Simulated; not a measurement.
# B4O6, PBE: a self-consistent calculation at fixed positions

Program: an electronic-structure code (development build), plane waves with its own PAW datasets. The cell is a known structure type with other elements put in, at an estimated volume. It was generated, and needn't be a real material.

## Input

Lengths are in Å, energies in eV and positions fractional. Keys for the starting density, mixing and convergence are left out.

```yaml
crystal:
  lattice:
    - [2.089793, 3.61962, 0.0]
    - [-2.089793, 3.61962, 0.0]
    - [0.0, -2.413077, 3.762301]
  atoms:
    - { symbol: B, position: [0.35596, 0.35596, 0.06788] }
    - { symbol: B, position: [0.14404, 0.14404, 0.43212] }
    - { symbol: B, position: [0.64404, 0.64404, 0.93212] }
    - { symbol: B, position: [0.85596, 0.85596, 0.56788] }
    - { symbol: O, position: [0.5526, 0.9474, 0.75] }
    - { symbol: O, position: [0.25, 0.5526, 0.75] }
    - { symbol: O, position: [0.9474, 0.25, 0.75] }
    - { symbol: O, position: [0.4474, 0.0526, 0.25] }
    - { symbol: O, position: [0.75, 0.4474, 0.25] }
    - { symbol: O, position: [0.0526, 0.75, 0.25] }
kpoints:
  mp_grid: { grid: [5, 5, 5], shift: [0.0, 0.0, 0.0] }
magnetization:
  spin_polarized: false
scf:
  occupations: { method: fermi_dirac, width: 0.052 }
  lower_state_search: "off"
hamiltonian:
  pseudopotentials: { kind: paw }
  xc: pbe
basis:
  ecutwfc: 420
```

## Result

- Free energy: -4026.0720 eV per cell, -402.6072 eV per atom (its zero depends on the PAW datasets)
- Energy extrapolated to zero smearing: -4026.0720 eV per cell
- Valence electrons: 48
- k-points at the start of the run: 19
- Spin: not polarised

Electrons near each atom are the smooth valence density's integral over a sphere (radii in Å: B 1.15, O 0.95). The spheres may overlap, only waves up to 11 Å⁻¹ are summed, and the values aren't ionic charges.

| Atom | Electrons |
|---|---|
| B 1 | 3.87 |
| B 2 | 3.87 |
| B 3 | 3.87 |
| B 4 | 3.87 |
| O 5 | 5.96 |
| O 6 | 5.96 |
| O 7 | 5.96 |
| O 8 | 5.96 |
| O 9 | 5.96 |
| O 10 | 5.96 |

Long-wave Fourier components of the smooth valence density, as its integral over the cell times exp(-iG·r), in electrons:

| h k l | d, Å | Re | Im |
|---|---|---|---|
| 0 1 -1 | 3.047 | -4.23 | 0.00 |
| 1 1 0 | 3.047 | -4.23 | 0.00 |
| 1 0 -1 | 3.047 | -4.23 | 0.00 |
| 0 1 1 | 2.225 | 0.32 | 0.00 |
| 1 0 1 | 2.225 | 0.32 | 0.00 |
| 1 1 -2 | 2.225 | 0.32 | 0.00 |
| 1 2 -1 | 2.090 | -7.31 | 0.00 |
| 1 -1 0 | 2.090 | -7.31 | 0.00 |
| 2 1 -1 | 2.090 | -7.31 | 0.00 |
| 0 0 2 | 1.881 | -16.0 | 0.00 |
| 1 2 0 | 1.827 | -13.5 | 0.00 |
| 1 2 -2 | 1.827 | 13.5 | 0.00 |
| 1 -1 1 | 1.827 | -13.5 | 0.00 |
| 1 -1 -1 | 1.827 | 13.5 | 0.00 |

This state isn't known to be the ground state.
